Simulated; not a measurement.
# B2Se2V2, a composed functional: a self-consistent calculation at fixed positions

Program: an electronic-structure code (development build), plane waves with its own PAW datasets. The cell is a known structure type with other elements put in, at an estimated volume. It was generated, and needn't be a real material.

## Input

Lengths are in Å, energies in eV and positions fractional. Keys for the starting density, mixing and convergence are left out.

```yaml
crystal:
  lattice:
    - [3.352798, 0.0, 0.0]
    - [0.0, 3.352798, 0.0]
    - [0.0, 0.0, 7.734379]
  atoms:
    - { symbol: B, position: [0.0, 0.0, 0.0], spin: 0.0 }
    - { symbol: B, position: [0.5, 0.5, 0.0], spin: 0.0 }
    - { symbol: Se, position: [0.5, 0.0, 0.6219], spin: 0.0 }
    - { symbol: Se, position: [0.0, 0.5, 0.3781], spin: 0.0 }
    - { symbol: V, position: [0.5, 0.0, 0.2574], spin: 2.0 }
    - { symbol: V, position: [0.0, 0.5, 0.7426], spin: -2.0 }
kpoints:
  mp_grid: { grid: [5, 5, 3], shift: [0, 0, 0] }
magnetization:
  spin_polarized: true
scf:
  occupations: { method: fermi_dirac }
hamiltonian:
  pseudopotentials: { kind: paw }
  xc:
    exchange: pbe
    correlation: pbe
    exx: { coeff: 0.458, omega: 0.118 }
basis:
  ecutwfc: 420
```

## Result

- Free energy: -17075.8755 eV per cell, -2845.9792 eV per atom (its zero depends on the PAW datasets)
- Energy extrapolated to zero smearing: -17075.8649 eV per cell
- Valence electrons: 64
- k-points at the start of the run: 12
- Spin: collinear
- Total spin moment of the cell: about 0.0 μB

Electrons near each atom are the smooth valence density's integral over a sphere (radii in Å: B 1.15, Se 1.40, V 1.40). The spheres may overlap, only waves up to 11 Å⁻¹ are summed, and the values aren't ionic charges. The spin moments are the program's own, from other spheres that don't overlap.

| Atom | Electrons | Spin moment, μB |
|---|---|---|
| B 1 | 2.24 | 0.25 |
| B 2 | 2.24 | -0.25 |
| Se 3 | 15.32 | 0.07 |
| Se 4 | 15.32 | -0.07 |
| V 5 | 12.09 | 1.95 |
| V 6 | 12.09 | -1.95 |

Long-wave Fourier components of the smooth valence density, as its integral over the cell times exp(-iG·r), in electrons:

| h k l | d, Å | Re | Im |
|---|---|---|---|
| 0 0 1 | 7.734 | -17.4 | 0.00 |
| 0 0 2 | 3.867 | -14.8 | 0.00 |
| 0 1 1 | 3.076 | 0.00 | -1.40 |
| 0 1 -1 | 3.076 | 0.00 | 1.40 |
| 1 0 1 | 3.076 | 0.00 | 1.43 |
| 1 0 -1 | 3.076 | 0.00 | -1.43 |
| 0 0 3 | 2.578 | 16.8 | 0.00 |
| 0 1 2 | 2.533 | 0.00 | -17.9 |
| 0 1 -2 | 2.533 | 0.00 | 17.9 |
| 1 0 2 | 2.533 | 0.00 | 18.0 |
| 1 0 -2 | 2.533 | 0.00 | -18.0 |
| 1 1 0 | 2.371 | -30.4 | 0.00 |
| 1 -1 0 | 2.371 | -30.4 | 0.00 |
| 1 1 1 | 2.267 | 14.4 | 0.00 |

This state isn't known to be the ground state.
